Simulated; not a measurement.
# Sr2P4H8, a composed functional: a self-consistent calculation at fixed positions

Program: an electronic-structure code (development build), plane waves with its own PAW datasets. The cell is a known structure type with other elements put in, at an estimated volume. It was generated, and needn't be a real material.

## Input

Lengths are in Å, energies in eV and positions fractional. Keys for the starting density, mixing and convergence are left out.

```yaml
crystal:
  lattice:
    - [0.0, 5.782228, 0.0]
    - [5.782228, 0.0, 0.0]
    - [2.891114, 2.891114, -5.786471]
  atoms:
    - { symbol: Sr, position: [0.0, 0.0, 0.0] }
    - { symbol: Sr, position: [0.75, 0.25, 0.5] }
    - { symbol: P, position: [0.24, 0.24, 0.52] }
    - { symbol: P, position: [0.99, 0.49, 0.02] }
    - { symbol: P, position: [0.51, 0.01, 0.98] }
    - { symbol: P, position: [0.76, 0.76, 0.48] }
    - { symbol: H, position: [0.86, 0.7, 0.6] }
    - { symbol: H, position: [0.45, 0.79, 0.1] }
    - { symbol: H, position: [0.54, 0.7, 0.6] }
    - { symbol: H, position: [0.45, 0.11, 0.1] }
    - { symbol: H, position: [0.89, 0.55, 0.9] }
    - { symbol: H, position: [0.3, 0.14, 0.4] }
    - { symbol: H, position: [0.21, 0.55, 0.9] }
    - { symbol: H, position: [0.3, 0.46, 0.4] }
kpoints:
  mp_grid: { grid: [4, 4, 3], shift: [0.5, 0.5, 0.5] }
magnetization:
  spin_polarized: false
scf:
  occupations: { method: fermi_dirac }
  lower_state_search: "off"
hamiltonian:
  pseudopotentials: { kind: paw }
  xc:
    exchange: { pbe: { weight: 1.0, kappa: 1.034, mu: 0.121 } }
    correlation: pbe
basis:
  ecutwfc: 420
```

## Result

- Free energy: -10036.2373 eV per cell, -716.8741 eV per atom (its zero depends on the PAW datasets)
- Energy extrapolated to zero smearing: -10036.2373 eV per cell
- Valence electrons: 48
- k-points at the start of the run: 16
- Spin: not polarised

Electrons near each atom are the smooth valence density's integral over a sphere (radii in Å: Sr 1.40, P 1.39, H 0.66). The spheres may overlap, only waves up to 11 Å⁻¹ are summed, and the values aren't ionic charges.

| Atom | Electrons |
|---|---|
| Sr 1 | 8.23 |
| Sr 2 | 8.23 |
| P 3 | 5.58 |
| P 4 | 5.58 |
| P 5 | 5.58 |
| P 6 | 5.58 |
| H 7 | 0.96 |
| H 8 | 0.96 |
| H 9 | 0.96 |
| H 10 | 0.96 |
| H 11 | 0.96 |
| H 12 | 0.96 |
| H 13 | 0.96 |
| H 14 | 0.96 |

Long-wave Fourier components of the smooth valence density, as its integral over the cell times exp(-iG·r), in electrons:

| h k l | d, Å | Re | Im |
|---|---|---|---|
| 0 1 0 | 5.173 | 6.39 | -6.39 |
| 0 1 1 | 5.173 | 6.39 | 6.39 |
| 1 0 0 | 5.173 | 6.39 | 6.39 |
| 1 0 1 | 5.173 | 6.39 | -6.39 |
| 1 1 0 | 3.339 | -1.20 | 0.00 |
| 1 1 2 | 3.339 | -1.20 | 0.00 |
| 1 -1 1 | 3.339 | -1.20 | 0.00 |
| 1 -1 -1 | 3.339 | -1.20 | 0.00 |
| 0 1 2 | 3.209 | 5.62 | -5.62 |
| 0 1 -1 | 3.209 | 5.62 | 5.62 |
| 1 0 2 | 3.209 | 5.62 | 5.62 |
| 1 0 -1 | 3.209 | 5.62 | -5.62 |
| 0 0 2 | 2.893 | 17.3 | 0.00 |
| 0 2 1 | 2.891 | 17.5 | 0.00 |

This state isn't known to be the ground state.
